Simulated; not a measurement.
# Na5PdCoO2, r2SCAN +U: a self-consistent calculation at fixed positions

Program: an electronic-structure code (development build), plane waves with its own PAW datasets. The cell is a known structure type with other elements put in, then strained and with its atoms displaced. It was generated, and needn't be a real material.

## Input

Lengths are in Å, energies in eV and positions fractional. Keys for the starting density, mixing and convergence are left out.

```yaml
crystal:
  lattice:
    - [4.603392, -0.004826, -0.003766]
    - [-0.004826, 4.602214, -0.084323]
    - [-0.006598, -0.147739, 8.180488]
  atoms:
    - { symbol: Na, position: [0.022313, 0.012035, 0.516676] }
    - { symbol: Pd, position: [0.505546, 0.476638, 0.509805] }
    - { symbol: Na, position: [0.98379, 0.523158, 0.256676] }
    - { symbol: Na, position: [0.512359, 0.946966, 0.260349] }
    - { symbol: Na, position: [0.008067, 0.497709, 0.7639] }
    - { symbol: Na, position: [0.482646, 0.986852, 0.744653] }
    - { symbol: Co, position: [0.989423, 0.969876, 0.006777] }
    - { symbol: O, position: [0.030908, 0.976672, 0.239709] }
    - { symbol: O, position: [0.986677, 0.963119, 0.772958] }
kpoints:
  mp_grid: { grid: [4, 4, 3], shift: [0.0, 0.5, 0.0] }
magnetization:
  spin_polarized: false
scf:
  occupations: { method: fermi_dirac, width: 0.0813 }
  lower_state_search: "off"
hamiltonian:
  pseudopotentials: { kind: paw }
  xc: r2scan
  hubbard:
    projectors: atomic
    sites:
      - { species: Co, l: d, u_eff: 3.62 }
      - { species: Pd, l: d, u_eff: 3.66 }
basis:
  ecutwfc: 500
```

## Result

- Free energy: -20695.2864 eV per cell, -2299.4763 eV per atom (its zero depends on the PAW datasets)
- Energy extrapolated to zero smearing: -20695.2844 eV per cell
- Valence electrons: 92
- k-points at the start of the run: 24
- Spin: not polarised

Electrons near each atom are the smooth valence density's integral over a sphere (radii in Å: Na 1.40, Pd 1.40, Co 1.39, O 0.95). The spheres may overlap, only waves up to 11 Å⁻¹ are summed, and the values aren't ionic charges.

| Atom | Electrons |
|---|---|
| Na 1 | 8.48 |
| Pd 2 | 17.29 |
| Na 3 | 8.44 |
| Na 4 | 8.39 |
| Na 5 | 8.43 |
| Na 6 | 8.39 |
| Co 7 | 16.63 |
| O 8 | 5.65 |
| O 9 | 5.66 |

Eigenvalues of the Hubbard occupation matrices (for one spin):

- Pd 2 4d: 0.99 0.99 1.00 1.00 1.00
- Co 7 3d: 0.17 0.82 0.99 0.99 0.99

Long-wave Fourier components of the smooth valence density, as its integral over the cell times exp(-iG·r), in electrons:

| h k l | d, Å | Re | Im |
|---|---|---|---|
| 0 0 1 | 8.176 | -8.55 | 1.19 |
| 1 0 0 | 4.603 | 18.3 | -0.02 |
| 0 1 0 | 4.600 | 17.6 | 6.19 |
| 0 0 2 | 4.088 | -4.13 | -1.32 |
| 0 1 -1 | 4.073 | 17.9 | 5.80 |
| 1 0 -1 | 4.014 | 22.2 | 2.07 |
| 1 0 1 | 4.008 | 24.4 | 0.74 |
| 0 1 1 | 3.948 | 23.2 | 4.77 |
| 1 -1 0 | 3.257 | 14.7 | -5.31 |
| 1 1 0 | 3.250 | 13.9 | 1.98 |
| 0 1 -2 | 3.112 | -0.94 | -3.56 |
| 1 0 -2 | 3.059 | -1.24 | -0.31 |
| 1 0 2 | 3.054 | -2.03 | 1.77 |
| 1 -1 1 | 3.052 | -4.60 | 1.10 |

This state isn't known to be the ground state.
